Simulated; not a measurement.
# Ta10Sb7, PBE: a self-consistent calculation at fixed positions

Program: an electronic-structure code (development build), plane waves with its own PAW datasets. The cell is a crystal's, with a point defect. It was generated, and needn't be a real material.

## Input

Lengths are in Å, energies in eV and positions fractional. Keys for the starting density, mixing and convergence are left out.

```yaml
crystal:
  lattice:
    - [0.01278, -0.000335, 7.057774]
    - [5.097086, -5.102757, 1.773917]
    - [5.122567, 5.12807, 1.773434]
  atoms:
    - { symbol: Ta, position: [0.002524, 0.005714, 0.024257] }
    - { symbol: Ta, position: [0.524258, 0.985451, 0.984354] }
    - { symbol: Ta, position: [0.327687, 0.05824, 0.689486] }
    - { symbol: Ta, position: [0.808371, 0.110302, 0.663567] }
    - { symbol: Ta, position: [0.152849, 0.317327, 0.047933] }
    - { symbol: Ta, position: [0.615227, 0.324731, 0.082567] }
    - { symbol: Ta, position: [0.158772, 0.991983, 0.305625] }
    - { symbol: Ta, position: [0.66314, 0.962386, 0.3542] }
    - { symbol: Ta, position: [0.368207, 0.687988, 0.951184] }
    - { symbol: Ta, position: [0.876239, 0.662723, 0.900779] }
    - { symbol: Sb, position: [0.850201, 0.232435, 0.344635] }
    - { symbol: Sb, position: [0.041089, 0.655071, 0.236281] }
    - { symbol: Sb, position: [0.499246, 0.657536, 0.21312] }
    - { symbol: Sb, position: [0.137445, 0.793471, 0.6817] }
    - { symbol: Sb, position: [0.661127, 0.774212, 0.662787] }
    - { symbol: Sb, position: [0.46828, 0.35474, 0.774813] }
    - { symbol: Sb, position: [0.005224, 0.330698, 0.726464] }
kpoints:
  mp_grid: { grid: [3, 3, 3], shift: [0.0, 0.5, 0.5] }
magnetization:
  spin_polarized: false
scf:
  occupations: { method: fermi_dirac }
  lower_state_search: "off"
hamiltonian:
  pseudopotentials: { kind: paw }
  xc: pbe
basis:
  ecutwfc: 420
```

## Result

- Free energy: -144706.3340 eV per cell, -8512.1373 eV per atom (its zero depends on the PAW datasets)
- Energy extrapolated to zero smearing: -144706.1557 eV per cell
- Valence electrons: 235
- k-points at the start of the run: 14
- Spin: not polarised

Electrons near each atom are the smooth valence density's integral over a sphere (radii in Å: Ta 1.40, Sb 1.40). The spheres may overlap, only waves up to 11 Å⁻¹ are summed, and the values aren't ionic charges.

| Atom | Electrons |
|---|---|
| Ta 1 | 11.35 |
| Ta 2 | 11.31 |
| Ta 3 | 11.37 |
| Ta 4 | 11.53 |
| Ta 5 | 11.24 |
| Ta 6 | 11.17 |
| Ta 7 | 11.38 |
| Ta 8 | 11.16 |
| Ta 9 | 11.64 |
| Ta 10 | 11.37 |
| Sb 11 | 13.77 |
| Sb 12 | 13.28 |
| Sb 13 | 13.60 |
| Sb 14 | 13.50 |
| Sb 15 | 13.56 |
| Sb 16 | 13.53 |
| Sb 17 | 13.50 |

Long-wave Fourier components of the smooth valence density, as its integral over the cell times exp(-iG·r), in electrons:

| h k l | d, Å | Re | Im |
|---|---|---|---|
| 0 0 1 | 7.246 | 26.8 | 13.8 |
| 0 1 0 | 7.210 | 22.0 | 5.05 |
| 1 0 0 | 6.663 | 6.74 | 5.48 |
| 1 0 1 | 5.596 | -4.77 | -18.9 |
| 1 1 0 | 5.588 | 11.7 | -6.00 |
| 0 1 -1 | 5.115 | -23.2 | 1.44 |
| 0 1 1 | 5.107 | -13.1 | 2.28 |
| 1 1 1 | 4.909 | -5.17 | -13.8 |
| 1 0 -1 | 4.419 | -14.2 | -8.54 |
| 1 -1 0 | 4.407 | -6.58 | 11.6 |
| 1 1 -1 | 4.061 | 2.14 | 19.9 |
| 1 -1 1 | 4.054 | 16.4 | 0.08 |
| 0 0 2 | 3.623 | -36.2 | -13.3 |
| 0 2 0 | 3.605 | -25.2 | -2.56 |

This state isn't known to be the ground state.
